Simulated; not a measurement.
# Sr2Au2Bi2, a composed functional: a self-consistent calculation at fixed positions

Program: an electronic-structure code (development build), plane waves with its own PAW datasets. The cell matches entry 1510602 of the Crystallography Open Database, at 0.995 times its volume per atom.

## Input

Lengths are in Å, energies in eV and positions fractional. Keys for the starting density, mixing and convergence are left out.

```yaml
crystal:
  lattice:
    - [2.393652, 4.145924, 0.0]
    - [-2.393652, 4.145924, 0.0]
    - [0.0, 0.0, 8.663072]
  atoms:
    - { symbol: Sr, position: [0.3333, 0.3334, 0.25] }
    - { symbol: Sr, position: [0.6666, 0.6667, 0.75] }
    - { symbol: Au, position: [0.0, 0.0, 0.0] }
    - { symbol: Au, position: [0.0, 0.0, 0.5] }
    - { symbol: Bi, position: [0.3333, 0.3334, 0.75] }
    - { symbol: Bi, position: [0.6666, 0.6667, 0.25] }
kpoints:
  mp_grid: { grid: [3, 3, 1], shift: [0, 0, 0] }
magnetization:
  spin_polarized: false
scf:
  occupations: { method: methfessel_paxton, width: 0.0312 }
hamiltonian:
  pseudopotentials: { kind: paw }
  xc:
    exchange: pbe
    correlation: pbe
    exx: { coeff: 0.2, omega: 0.165 }
basis:
  ecutwfc: 420
```

## Result

The hybrid ran on the mesh above. Its free energy and density were then corrected to a 4×4×2 mesh, by adding the change that a PBE run showed between the two meshes.

- Free energy: -58193.0051 eV per cell, -9698.8342 eV per atom (its zero depends on the PAW datasets)
- Valence electrons: 88
- k-points at the start of the run: 4
- Spin: not polarised

Electrons near each atom are the smooth valence density's integral over a sphere (radii in Å: Sr 1.40, Au 1.40, Bi 1.40). The spheres may overlap, only waves up to 11 Å⁻¹ are summed, and the values aren't ionic charges.

| Atom | Electrons |
|---|---|
| Sr 1 | 8.28 |
| Sr 2 | 8.28 |
| Au 3 | 17.69 |
| Au 4 | 17.69 |
| Bi 5 | 13.03 |
| Bi 6 | 13.03 |

Long-wave Fourier components of the smooth valence density, as its integral over the cell times exp(-iG·r), in electrons:

| h k l | d, Å | Re | Im |
|---|---|---|---|
| 0 0 2 | 4.332 | -4.78 | 0.00 |
| 1 0 0 | 4.146 | 12.6 | -0.01 |
| 0 1 0 | 4.146 | 12.6 | 0.01 |
| 1 1 0 | 4.146 | 12.6 | 0.00 |
| 0 1 1 | 3.740 | 6.84 | 0.00 |
| 0 1 -1 | 3.740 | -6.84 | 0.00 |
| 1 0 1 | 3.740 | 6.84 | 0.00 |
| 1 0 -1 | 3.740 | -6.84 | 0.00 |
| 1 1 1 | 3.740 | -6.84 | 0.00 |
| 1 1 -1 | 3.740 | 6.84 | 0.00 |
| 1 0 2 | 2.995 | 35.9 | 0.00 |
| 1 0 -2 | 2.995 | 35.9 | 0.00 |
| 0 1 2 | 2.995 | 35.9 | 0.00 |
| 0 1 -2 | 2.995 | 35.9 | 0.00 |

This state isn't known to be the ground state.
